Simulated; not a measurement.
# F6TaHfY, r2SCAN: a self-consistent calculation at fixed positions

Program: an electronic-structure code (development build), plane waves with its own PAW datasets. The cell is a crystal's, with a point defect. It was generated, and needn't be a real material.

## Input

Lengths are in Å, energies in eV and positions fractional. Keys for the starting density, mixing and convergence are left out.

```yaml
crystal:
  lattice:
    - [-0.171628, 4.441849, 4.17761]
    - [4.096285, -0.120755, 4.126737]
    - [4.15658, 4.45127, -0.181049]
  atoms:
    - { symbol: F, position: [0.24422, 0.281579, 0.737136] }
    - { symbol: F, position: [0.783849, 0.676869, 0.275522] }
    - { symbol: F, position: [0.777623, 0.301311, 0.208742] }
    - { symbol: F, position: [0.245564, 0.780477, 0.764489] }
    - { symbol: F, position: [0.233286, 0.750691, 0.239294] }
    - { symbol: F, position: [0.762646, 0.258905, 0.705479] }
    - { symbol: Ta, position: [0.531373, 0.460362, 0.500396] }
    - { symbol: Hf, position: [0.981294, 0.98335, 0.030245] }
    - { symbol: "Y", position: [0.705993, 0.814123, 0.779269] }
kpoints:
  mp_grid: { grid: [4, 4, 4], shift: [0.5, 0.5, 0.5] }
magnetization:
  spin_polarized: false
scf:
  occupations: { method: fermi_dirac, width: 0.0993 }
  lower_state_search: "off"
hamiltonian:
  pseudopotentials: { kind: paw }
  xc: r2scan
basis:
  ecutwfc: 500
```

## Result

- Free energy: -34398.0775 eV per cell, -3822.0086 eV per atom (its zero depends on the PAW datasets)
- Energy extrapolated to zero smearing: -34397.9476 eV per cell
- Valence electrons: 92
- k-points at the start of the run: 32
- Spin: not polarised

Electrons near each atom are the smooth valence density's integral over a sphere (radii in Å: F 0.96, Ta 1.40, Hf 1.40, Y 1.40). The spheres may overlap, only waves up to 11 Å⁻¹ are summed, and the values aren't ionic charges.

| Atom | Electrons |
|---|---|
| F 1 | 6.76 |
| F 2 | 6.80 |
| F 3 | 6.82 |
| F 4 | 6.75 |
| F 5 | 6.73 |
| F 6 | 6.77 |
| Ta 7 | 11.54 |
| Hf 8 | 24.05 |
| Y 9 | 8.79 |

Long-wave Fourier components of the smooth valence density, as its integral over the cell times exp(-iG·r), in electrons:

| h k l | d, Å | Re | Im |
|---|---|---|---|
| 0 0 1 | 5.082 | 12.4 | 3.65 |
| 1 0 0 | 5.068 | 14.0 | 12.0 |
| 0 1 0 | 4.974 | 10.4 | 6.83 |
| 1 1 1 | 4.797 | 8.77 | -7.04 |
| 1 0 1 | 4.504 | 34.9 | -7.86 |
| 1 1 0 | 4.236 | 33.5 | 1.43 |
| 0 1 1 | 4.206 | 35.2 | 9.48 |
| 0 1 -1 | 3.135 | 18.4 | 2.73 |
| 1 -1 0 | 3.116 | 15.9 | -3.88 |
| 1 0 -1 | 3.071 | 17.7 | 6.91 |
| 2 1 1 | 3.039 | 17.8 | -2.96 |
| 1 1 2 | 3.034 | 18.3 | -7.00 |
| 1 2 1 | 2.906 | 17.9 | 6.09 |
| 1 -1 1 | 2.712 | 2.38 | 4.96 |

This state isn't known to be the ground state.
